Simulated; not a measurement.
# H2BaGa2, r2SCAN: a self-consistent calculation at fixed positions

Program: an electronic-structure code (development build), plane waves with its own PAW datasets. The cell is a slab in vacuum. It was generated, and needn't be a real material.

## Input

Lengths are in Å, energies in eV and positions fractional. Keys for the starting density, mixing and convergence are left out.

```yaml
crystal:
  lattice:
    - [4.421674, 0.0, 0.0]
    - [0.024602, -4.775788, 0.0]
    - [0.0, 0.0, 14.006655]
  atoms:
    - { symbol: H, position: [0.65617, 0.136311, 0.120535] }
    - { symbol: H, position: [0.086348, 0.826019, 0.233169] }
    - { symbol: Ba, position: [0.070338, 0.97475, 0.05162] }
    - { symbol: Ga, position: [0.621049, 0.475921, 0.130247] }
    - { symbol: Ga, position: [0.14087, 0.49554, 0.217652] }
kpoints:
  mp_grid: { grid: [4, 4, 1], shift: [0.0, 0.5, 0.0] }
magnetization:
  spin_polarized: false
scf:
  occupations: { method: gaussian, width: 0.0754 }
  lower_state_search: "off"
hamiltonian:
  pseudopotentials: { kind: paw }
  xc: r2scan
basis:
  ecutwfc: 500
```

## Result

- Free energy: -13576.5170 eV per cell, -2715.3034 eV per atom (its zero depends on the PAW datasets)
- Energy extrapolated to zero smearing: -13576.5170 eV per cell
- Valence electrons: 38
- k-points at the start of the run: 8
- Spin: not polarised

Electrons near each atom are the smooth valence density's integral over a sphere (radii in Å: H 0.66, Ba 1.40, Ga 1.40). The spheres may overlap, only waves up to 11 Å⁻¹ are summed, and the values aren't ionic charges.

| Atom | Electrons |
|---|---|
| H 1 | 0.72 |
| H 2 | 0.67 |
| Ba 3 | 7.38 |
| Ga 4 | 12.22 |
| Ga 5 | 12.10 |

Long-wave Fourier components of the smooth valence density, as its integral over the cell times exp(-iG·r), in electrons:

| h k l | d, Å | Re | Im |
|---|---|---|---|
| 0 0 1 | 14.007 | 21.0 | -26.6 |
| 0 0 2 | 7.003 | -6.45 | -22.9 |
| 0 1 0 | 4.776 | -14.9 | -0.89 |
| 0 0 3 | 4.669 | -12.2 | -3.03 |
| 0 1 1 | 4.520 | -4.65 | 15.0 |
| 0 1 -1 | 4.520 | -2.92 | -16.4 |
| 1 0 0 | 4.422 | 4.22 | -2.91 |
| 1 0 1 | 4.216 | -2.89 | -1.21 |
| 1 0 -1 | 4.216 | 3.74 | 4.53 |
| 0 1 2 | 3.946 | 11.9 | 10.9 |
| 0 1 -2 | 3.946 | 15.3 | -10.4 |
| 1 0 2 | 3.739 | 0.53 | 7.97 |
| 1 0 -2 | 3.739 | -5.88 | 3.13 |
| 0 0 4 | 3.502 | -1.78 | 4.34 |

This state isn't known to be the ground state.
